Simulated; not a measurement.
# Ce2H2Ge2Ir2, PBE +U: a self-consistent calculation at fixed positions

Program: an electronic-structure code (development build), plane waves with its own PAW datasets. The cell is a known structure type with other elements put in, at an estimated volume. It was generated, and needn't be a real material.

## Input

Lengths are in Å, energies in eV and positions fractional. Keys for the starting density, mixing and convergence are left out.

```yaml
crystal:
  lattice:
    - [4.06331014, 0.0, 0.0]
    - [0.0, 4.06331014, 0.0]
    - [0.0, 0.0, 7.77962904]
  atoms:
    - { symbol: Ce, position: [0.25, 0.25, 0.6709] }
    - { symbol: Ce, position: [0.75, 0.75, 0.3291] }
    - { symbol: H, position: [0.25, 0.75, 0.5] }
    - { symbol: H, position: [0.75, 0.25, 0.5] }
    - { symbol: Ge, position: [0.25, 0.25, 0.1643] }
    - { symbol: Ge, position: [0.75, 0.75, 0.8357] }
    - { symbol: Ir, position: [0.75, 0.25, 0.0] }
    - { symbol: Ir, position: [0.25, 0.75, 0.0] }
kpoints:
  mp_grid: { grid: [5, 5, 3], shift: [0.5, 0.5, 0.5] }
magnetization:
  spin_polarized: true
scf:
  occupations: { method: fermi_dirac }
hamiltonian:
  pseudopotentials: { kind: paw }
  xc: pbe
  hubbard:
    projectors: all-electron-ortho-atomic
    sites: [{ species: Ce, l: f, u_eff: 5.1 }]
basis:
  ecutwfc: 420
```

## Result

- Free energy: -45647.4880 eV per cell, -5705.9360 eV per atom (its zero depends on the PAW datasets)
- Energy extrapolated to zero smearing: -45647.4426 eV per cell
- Valence electrons: 88
- k-points at the start of the run: 12
- Spin: collinear
- Total spin moment of the cell: about 2.1 μB

Electrons near each atom are the smooth valence density's integral over a sphere (radii in Å: Ce 1.40, H 0.66, Ge 1.40, Ir 1.40). The spheres may overlap, only waves up to 11 Å⁻¹ are summed, and the values aren't ionic charges. The spin moments are the program's own, from other spheres that don't overlap.

| Atom | Electrons | Spin moment, μB |
|---|---|---|
| Ce 1 | 9.35 | 0.94 |
| Ce 2 | 9.35 | 0.94 |
| H 3 | 0.66 | 0.00 |
| H 4 | 0.66 | 0.00 |
| Ge 5 | 13.70 | 0.00 |
| Ge 6 | 13.70 | 0.00 |
| Ir 7 | 16.30 | 0.00 |
| Ir 8 | 16.30 | 0.00 |

Long-wave Fourier components of the smooth valence density, as its integral over the cell times exp(-iG·r), in electrons:

| h k l | d, Å | Re | Im |
|---|---|---|---|
| 0 0 1 | 7.780 | 33.0 | 0.00 |
| 0 0 2 | 3.890 | 8.49 | 0.00 |
| 0 1 1 | 3.602 | -7.78 | 0.00 |
| 0 1 -1 | 3.602 | 7.78 | 0.00 |
| 1 0 1 | 3.602 | -7.78 | 0.00 |
| 1 0 -1 | 3.602 | 7.78 | 0.00 |
| 1 1 0 | 2.873 | -6.83 | 0.00 |
| 1 -1 0 | 2.873 | 6.83 | 0.00 |
| 0 1 2 | 2.810 | -23.1 | 0.00 |
| 0 1 -2 | 2.810 | 23.1 | 0.00 |
| 1 0 2 | 2.810 | -23.1 | 0.00 |
| 1 0 -2 | 2.810 | 23.1 | 0.00 |
| 1 1 1 | 2.695 | 10.7 | 0.00 |
| 1 1 -1 | 2.695 | 10.7 | 0.00 |

This state isn't known to be the ground state. An open f shell has many self-consistent states, and a run often ends in a higher one.
